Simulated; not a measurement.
# O2Sc2S, HSE06: a self-consistent calculation at fixed positions

Program: an electronic-structure code (development build), plane waves with its own PAW datasets. The cell is a known structure type with other elements put in, then strained and with its atoms displaced. It was generated, and needn't be a real material.

## Input

Lengths are in Å, energies in eV and positions fractional. Keys for the starting density, mixing and convergence are left out.

```yaml
crystal:
  lattice:
    - [1.786614, 3.088163, 0.015235]
    - [-1.819168, 3.106957, 0.029518]
    - [-0.024653, 0.044596, 6.206945]
  atoms:
    - { symbol: O, position: [0.658842, 0.660122, 0.621329] }
    - { symbol: O, position: [0.327188, 0.32297, 0.377513] }
    - { symbol: Sc, position: [0.668807, 0.664688, 0.296146] }
    - { symbol: Sc, position: [0.345497, 0.32015, 0.713632] }
    - { symbol: S, position: [0.007423, 0.993899, 0.001765] }
kpoints:
  mp_grid: { grid: [4, 4, 2], shift: [0, 0, 0] }
magnetization:
  spin_polarized: false
scf:
  occupations: { method: fermi_dirac, width: 0.067 }
hamiltonian:
  pseudopotentials: { kind: paw }
  xc: hse06
basis:
  ecutwfc: 420
```

## Result

The hybrid ran on the mesh above. Its free energy and density were then corrected to a 6×6×3 mesh, by adding the change that a PBE run showed between the two meshes.

- Free energy: -6319.8129 eV per cell, -1263.9626 eV per atom (its zero depends on the PAW datasets)
- Valence electrons: 40
- k-points at the start of the run: 20
- Spin: not polarised

Electrons near each atom are the smooth valence density's integral over a sphere (radii in Å: O 0.95, Sc 1.40, S 1.32). The spheres may overlap, only waves up to 11 Å⁻¹ are summed, and the values aren't ionic charges.

| Atom | Electrons |
|---|---|
| O 1 | 5.81 |
| O 2 | 5.80 |
| Sc 3 | 9.80 |
| Sc 4 | 9.71 |
| S 5 | 5.48 |

Long-wave Fourier components of the smooth valence density, as the integral over the cell of the density times exp(-iG·r), in electrons:

| h k l | d, Å | Re | Im |
|---|---|---|---|
| 0 0 1 | 6.206 | -7.85 | 0.05 |
| 0 1 0 | 3.130 | -7.82 | -0.42 |
| 0 0 2 | 3.103 | -7.84 | 0.64 |
| 1 0 0 | 3.102 | -8.69 | -0.04 |
| 1 1 0 | 3.097 | -8.37 | -0.51 |
| 0 1 1 | 2.811 | 11.7 | 0.14 |
| 1 1 1 | 2.787 | 2.50 | 1.05 |
| 0 1 -1 | 2.779 | 2.18 | -0.15 |
| 1 0 1 | 2.775 | 11.4 | -1.07 |
| 1 0 -1 | 2.774 | 2.74 | 0.37 |
| 1 1 -1 | 2.756 | 11.5 | 0.19 |
| 0 1 2 | 2.219 | 6.87 | 0.39 |
| 1 1 2 | 2.208 | 3.06 | -1.15 |
| 1 0 2 | 2.194 | 7.27 | 0.19 |

This state isn't known to be the ground state.
